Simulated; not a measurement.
# V2Te2, r2SCAN: a self-consistent calculation at fixed positions

Program: an electronic-structure code (development build), plane waves with its own PAW datasets. The cell matches entry 9008924 of the Crystallography Open Database, at 1.025 times its volume per atom.

## Input

Lengths are in Å, energies in eV and positions fractional. Keys for the starting density, mixing and convergence are left out.

```yaml
crystal:
  lattice:
    - [1.987492, 3.442435, 0.0]
    - [-1.987492, 3.442435, 0.0]
    - [0.0, 0.0, 6.177258]
  atoms:
    - { symbol: V, position: [0.0, 0.0, 0.0] }
    - { symbol: V, position: [0.0, 0.0, 0.5] }
    - { symbol: Te, position: [0.33333, 0.33334, 0.25] }
    - { symbol: Te, position: [0.66666, 0.66667, 0.75] }
kpoints:
  mp_grid: { grid: [5, 5, 3], shift: [0.0, 0.0, 0.0] }
magnetization:
  spin_polarized: false
scf:
  occupations: { method: fermi_dirac }
  lower_state_search: "off"
hamiltonian:
  pseudopotentials: { kind: paw }
  xc: r2scan
basis:
  ecutwfc: 500
```

## Result

- Free energy: -19823.7781 eV per cell, -4955.9445 eV per atom (its zero depends on the PAW datasets)
- Energy extrapolated to zero smearing: -19823.6319 eV per cell
- Valence electrons: 58
- k-points at the start of the run: 10
- Spin: not polarised

Electrons near each atom are the smooth valence density's integral over a sphere (radii in Å: V 1.40, Te 1.40). The spheres may overlap, only waves up to 11 Å⁻¹ are summed, and the values aren't ionic charges.

| Atom | Electrons |
|---|---|
| V 1 | 12.06 |
| V 2 | 12.06 |
| Te 3 | 14.30 |
| Te 4 | 14.30 |

Long-wave Fourier components of the smooth valence density, as its integral over the cell times exp(-iG·r), in electrons:

| h k l | d, Å | Re | Im |
|---|---|---|---|
| 0 1 0 | 3.442 | 7.79 | 0.00 |
| 1 0 0 | 3.442 | 7.79 | 0.00 |
| 1 1 0 | 3.442 | 7.79 | 0.00 |
| 0 0 2 | 3.089 | -2.33 | 0.00 |
| 0 1 1 | 3.007 | -16.3 | 0.00 |
| 0 1 -1 | 3.007 | 16.3 | 0.00 |
| 1 0 1 | 3.007 | -16.3 | 0.00 |
| 1 0 -1 | 3.007 | 16.3 | 0.00 |
| 1 1 1 | 3.007 | 16.3 | 0.00 |
| 1 1 -1 | 3.007 | -16.3 | 0.00 |
| 0 1 2 | 2.299 | 20.3 | 0.00 |
| 0 1 -2 | 2.299 | 20.3 | 0.00 |
| 1 0 2 | 2.299 | 20.3 | 0.00 |
| 1 0 -2 | 2.299 | 20.3 | 0.00 |

This state isn't known to be the ground state.
